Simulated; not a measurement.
# Na2Sc2Se4, r2SCAN: a self-consistent calculation at fixed positions

Program: an electronic-structure code (development build), plane waves with its own PAW datasets. The cell is a slab in vacuum. It was generated, and needn't be a real material.

## Input

Lengths are in Å, energies in eV and positions fractional. Keys for the starting density, mixing and convergence are left out.

```yaml
crystal:
  lattice:
    - [3.914186, 0.0, 0.0]
    - [0.090957, -8.313252, 0.0]
    - [0.0, 0.0, 20.352526]
  atoms:
    - { symbol: Na, position: [0.702823, 0.104868, 0.42080904] }
    - { symbol: Na, position: [0.257268, 0.356526, 0.5681107] }
    - { symbol: Sc, position: [0.795869, 0.613527, 0.42160209] }
    - { symbol: Sc, position: [0.140234, 0.844411, 0.58236142] }
    - { symbol: Se, position: [0.297197, 0.399035, 0.43204343] }
    - { symbol: Se, position: [0.649229, 0.634693, 0.57034174] }
    - { symbol: Se, position: [0.200264, 0.838457, 0.41763858] }
    - { symbol: Se, position: [0.72545, 0.080081, 0.56467245] }
kpoints:
  mp_grid: { grid: [5, 2, 1], shift: [0.0, 0.0, 0.0] }
magnetization:
  spin_polarized: false
scf:
  occupations: { method: fermi_dirac }
  lower_state_search: "off"
hamiltonian:
  pseudopotentials: { kind: paw }
  xc: r2scan
efield:
  axis: 3
  dipole_correction: true
basis:
  ecutwfc: 500
```

## Result

- Free energy: -29182.2627 eV per cell, -3647.7828 eV per atom (its zero depends on the PAW datasets)
- Energy extrapolated to zero smearing: -29182.2626 eV per cell
- Valence electrons: 104
- k-points at the start of the run: 6
- Spin: not polarised

Electrons near each atom are the smooth valence density's integral over a sphere (radii in Å: Na 1.40, Sc 1.40, Se 1.40). The spheres may overlap, only waves up to 11 Å⁻¹ are summed, and the values aren't ionic charges.

| Atom | Electrons |
|---|---|
| Na 1 | 8.20 |
| Na 2 | 8.24 |
| Sc 3 | 9.41 |
| Sc 4 | 9.37 |
| Se 5 | 15.13 |
| Se 6 | 15.13 |
| Se 7 | 15.10 |
| Se 8 | 15.06 |

Long-wave Fourier components of the smooth valence density, as its integral over the cell times exp(-iG·r), in electrons:

| h k l | d, Å | Re | Im |
|---|---|---|---|
| 0 0 1 | 20.352 | -92.0 | -1.70 |
| 0 0 2 | 10.176 | 59.9 | 2.23 |
| 0 1 0 | 8.313 | -1.46 | 10.7 |
| 0 1 1 | 7.696 | 1.73 | -5.74 |
| 0 1 -1 | 7.696 | 1.63 | -11.5 |
| 0 0 3 | 6.784 | -17.4 | -1.00 |
| 0 1 2 | 6.438 | -2.11 | -2.01 |
| 0 1 -2 | 6.438 | -2.21 | 8.39 |
| 0 1 3 | 5.256 | 2.19 | 9.90 |
| 0 1 -3 | 5.256 | 2.84 | -3.26 |
| 0 0 4 | 5.088 | -23.7 | -1.76 |
| 0 1 4 | 4.340 | -1.68 | -15.4 |
| 0 1 -4 | 4.340 | -3.02 | -1.40 |
| 0 2 0 | 4.157 | 1.91 | -0.26 |

This state isn't known to be the ground state.
